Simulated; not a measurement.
# Sr4Te4, r2SCAN: a self-consistent calculation at fixed positions

Program: an electronic-structure code (development build), plane waves with its own PAW datasets. The cell is strained, with displaced atoms. It was generated, and needn't be a real material.

## Input

Lengths are in Å, energies in eV and positions fractional. Keys for the starting density, mixing and convergence are left out.

```yaml
crystal:
  lattice:
    - [-3.196215, -0.049196, 3.174398]
    - [3.225005, -6.389825, 3.30158]
    - [3.237278, 6.303706, 3.117068]
  atoms:
    - { symbol: Sr, position: [0.98874, 0.006512, 0.99919] }
    - { symbol: Sr, position: [0.000658, 0.521129, 0.513605] }
    - { symbol: Sr, position: [0.493781, 0.013218, 0.513116] }
    - { symbol: Sr, position: [0.525092, 0.510555, 0.003401] }
    - { symbol: Te, position: [0.984997, 0.230285, 0.749483] }
    - { symbol: Te, position: [0.005669, 0.760688, 0.246399] }
    - { symbol: Te, position: [0.453205, 0.232479, 0.226284] }
    - { symbol: Te, position: [0.474786, 0.742219, 0.752021] }
kpoints:
  mp_grid: { grid: [4, 3, 3], shift: [0.0, 0.5, 0.0] }
magnetization:
  spin_polarized: false
scf:
  occupations: { method: fermi_dirac }
  lower_state_search: "off"
hamiltonian:
  pseudopotentials: { kind: paw }
  xc: r2scan
basis:
  ecutwfc: 500
```

## Result

- Free energy: -42214.6271 eV per cell, -5276.8284 eV per atom (its zero depends on the PAW datasets)
- Energy extrapolated to zero smearing: -42214.6271 eV per cell
- Valence electrons: 104
- k-points at the start of the run: 19
- Spin: not polarised

Electrons near each atom are the smooth valence density's integral over a sphere (radii in Å: Sr 1.40, Te 1.40). The spheres may overlap, only waves up to 11 Å⁻¹ are summed, and the values aren't ionic charges.

| Atom | Electrons |
|---|---|
| Sr 1 | 8.13 |
| Sr 2 | 8.05 |
| Sr 3 | 8.08 |
| Sr 4 | 8.06 |
| Te 5 | 14.36 |
| Te 6 | 14.33 |
| Te 7 | 14.33 |
| Te 8 | 14.37 |

Long-wave Fourier components of the smooth valence density, as its integral over the cell times exp(-iG·r), in electrons:

| h k l | d, Å | Re | Im |
|---|---|---|---|
| 0 1 0 | 7.467 | 3.77 | 0.76 |
| 0 0 1 | 7.332 | 2.71 | 1.39 |
| 0 1 -1 | 6.345 | 0.12 | -0.49 |
| 0 1 1 | 4.553 | 0.27 | -2.65 |
| 1 0 0 | 4.504 | 0.71 | -3.64 |
| 1 0 -1 | 3.870 | 1.47 | 1.43 |
| 1 1 0 | 3.869 | 1.46 | -0.55 |
| 0 2 -1 | 3.865 | -4.97 | 0.15 |
| 1 -1 0 | 3.845 | 1.60 | -1.22 |
| 0 1 -2 | 3.808 | 0.38 | -0.08 |
| 1 0 1 | 3.807 | -4.37 | 0.73 |
| 0 2 0 | 3.733 | -21.4 | -8.55 |
| 1 1 -1 | 3.711 | -20.9 | -7.36 |
| 0 0 2 | 3.666 | -21.3 | -5.66 |

This state isn't known to be the ground state.
